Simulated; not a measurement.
# O6Cr2, r2SCAN +U with spin-orbit coupling: a self-consistent calculation at fixed positions

Program: an electronic-structure code (development build), plane waves with its own PAW datasets. The cell matches entry 1535017 of the Crystallography Open Database, at 1.000 times its volume per atom.

## Input

Lengths are in Å, energies in eV and positions fractional. Keys for the starting density, mixing and convergence are left out.

```yaml
crystal:
  lattice:
    - [2.3945, 4.2785, 0.0]
    - [2.3945, -4.2785, 0.0]
    - [0.0, 0.0, -5.743]
  atoms:
    - { symbol: O, position: [0.142, 0.458, 0.75] }
    - { symbol: O, position: [0.458, 0.142, 0.25] }
    - { symbol: Cr, position: [0.9, 0.1, 0.75], spin: 3, spin_axis: [-0.22871, 0.71735, 0.65811] }
    - { symbol: Cr, position: [0.1, 0.9, 0.25], spin: 3, spin_axis: [-0.22871, 0.71735, 0.65811] }
    - { symbol: O, position: [0.883, 0.883, 0.0] }
    - { symbol: O, position: [0.883, 0.883, 0.5] }
    - { symbol: O, position: [0.658, 0.208, 0.75] }
    - { symbol: O, position: [0.208, 0.658, 0.25] }
kpoints:
  mp_grid: { grid: [4, 4, 3], shift: [0.0, 0.0, 0.5] }
magnetization:
  noncollinear: true
  spin_orbit: true
scf:
  occupations: { method: fermi_dirac }
hamiltonian:
  pseudopotentials: { kind: paw_fr }
  xc: r2scan
  hubbard:
    projectors: all-electron-ortho-atomic
    sites: [{ species: Cr, l: d, u: 5.93, j: 0.75 }]
basis:
  ecutwfc: 500
```

## Result

- Free energy: -10156.5689 eV per cell, -1269.5711 eV per atom (its zero depends on the PAW datasets)
- Energy extrapolated to zero smearing: -10156.5683 eV per cell
- Valence electrons: 64
- k-points at the start of the run: 48
- Spin: spinor wavefunctions
- Total spin moment of the cell: about (0.0, 0.0, 0.0) μB

Electrons near each atom are the smooth valence density's integral over a sphere (radii in Å: O 0.95, Cr 1.40). The spheres may overlap, only waves up to 11 Å⁻¹ are summed, and the values aren't ionic charges. The spin moments are the program's own, under a smooth weight round each atom that overlaps its neighbours', so an atom can show some of a neighbour's spin and they needn't add up to the total.

| Atom | Electrons | Spin moment (x, y, z), μB |
|---|---|---|
| O 1 | 5.79 | 0.03, -0.08, -0.08 |
| O 2 | 5.79 | 0.03, -0.08, -0.08 |
| Cr 3 | 17.00 | -0.08, 0.26, 0.23 |
| Cr 4 | 17.00 | -0.08, 0.26, 0.23 |
| O 5 | 5.77 | -0.01, 0.03, 0.03 |
| O 6 | 5.77 | -0.01, 0.03, 0.03 |
| O 7 | 5.77 | 0.03, -0.09, -0.08 |
| O 8 | 5.77 | 0.03, -0.09, -0.08 |

Eigenvalues of the Hubbard occupation matrices (spin and orbital together):

- Cr 3 3d: 0.31 0.34 0.38 0.39 0.40 0.44 0.45 0.47 0.51 0.59
- Cr 4 3d: 0.31 0.34 0.38 0.39 0.40 0.44 0.45 0.47 0.51 0.59

Long-wave Fourier components of the smooth valence density, as its integral over the cell times exp(-iG·r), in electrons:

| h k l | d, Å | Re | Im |
|---|---|---|---|
| 1 -1 0 | 4.279 | 3.12 | 0.00 |
| 0 1 0 | 4.179 | 21.9 | 0.97 |
| 1 0 0 | 4.179 | 21.9 | 0.97 |
| 1 -1 1 | 3.431 | -24.5 | 0.00 |
| 1 -1 -1 | 3.431 | 24.5 | 0.00 |
| 0 1 1 | 3.379 | 17.6 | -3.74 |
| 0 1 -1 | 3.379 | -17.6 | 3.74 |
| 1 0 1 | 3.379 | -17.6 | 3.74 |
| 1 0 -1 | 3.379 | 17.6 | -3.74 |
| 0 0 2 | 2.872 | -26.2 | 0.00 |
| 1 -2 0 | 2.451 | 5.99 | -13.5 |
| 2 -1 0 | 2.451 | 5.99 | 13.5 |
| 1 1 0 | 2.394 | 15.2 | 17.2 |
| 1 -1 2 | 2.384 | 12.8 | 0.00 |

This state isn't known to be the ground state.
